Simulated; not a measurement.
# Si2LuRu2, r2SCAN: a self-consistent calculation at fixed positions

Program: an electronic-structure code (development build), plane waves with its own PAW datasets. The cell is a known structure type with other elements put in, at an estimated volume. It was generated, and needn't be a real material.

## Input

Lengths are in Å, energies in eV and positions fractional. Keys for the starting density, mixing and convergence are left out.

```yaml
crystal:
  lattice:
    - [0.0, 4.076184, 0.0]
    - [4.076184, 0.0, 0.0]
    - [2.038092, 2.038092, -5.002358]
  atoms:
    - { symbol: Si, position: [0.362, 0.362, 0.276] }
    - { symbol: Si, position: [0.638, 0.638, 0.724] }
    - { symbol: Lu, position: [0.0, 0.0, 0.0] }
    - { symbol: Ru, position: [0.75, 0.25, 0.5] }
    - { symbol: Ru, position: [0.25, 0.75, 0.5] }
kpoints:
  mp_grid: { grid: [5, 5, 4], shift: [0.5, 0.5, 0.5] }
magnetization:
  spin_polarized: false
scf:
  occupations: { method: fermi_dirac }
  lower_state_search: "off"
hamiltonian:
  pseudopotentials: { kind: paw }
  xc: r2scan
basis:
  ecutwfc: 500
```

## Result

- Free energy: -27807.6684 eV per cell, -5561.5337 eV per atom (its zero depends on the PAW datasets)
- Energy extrapolated to zero smearing: -27807.6333 eV per cell
- Valence electrons: 65
- k-points at the start of the run: 30
- Spin: not polarised

Electrons near each atom are the smooth valence density's integral over a sphere (radii in Å: Si 1.40, Lu 1.40, Ru 1.40). The spheres may overlap, only waves up to 11 Å⁻¹ are summed, and the values aren't ionic charges.

| Atom | Electrons |
|---|---|
| Si 1 | 4.09 |
| Si 2 | 4.09 |
| Lu 3 | 22.72 |
| Ru 4 | 15.64 |
| Ru 5 | 15.64 |

Long-wave Fourier components of the smooth valence density, as its integral over the cell times exp(-iG·r), in electrons:

| h k l | d, Å | Re | Im |
|---|---|---|---|
| 0 0 1 | 5.002 | -6.14 | 0.00 |
| 0 1 0 | 3.775 | 16.9 | 0.00 |
| 0 1 1 | 3.775 | 16.9 | 0.00 |
| 1 0 0 | 3.775 | 16.9 | 0.00 |
| 1 0 1 | 3.775 | 16.9 | 0.00 |
| 1 1 1 | 2.882 | -0.03 | 0.00 |
| 1 -1 0 | 2.882 | -0.03 | 0.00 |
| 0 1 2 | 2.581 | 16.7 | 0.00 |
| 0 1 -1 | 2.581 | 16.7 | 0.00 |
| 1 0 2 | 2.581 | 16.7 | 0.00 |
| 1 0 -1 | 2.581 | 16.7 | 0.00 |
| 0 0 2 | 2.501 | 29.9 | 0.00 |
| 1 1 0 | 2.497 | 30.9 | 0.00 |
| 1 1 2 | 2.497 | 30.9 | 0.00 |

This state isn't known to be the ground state.
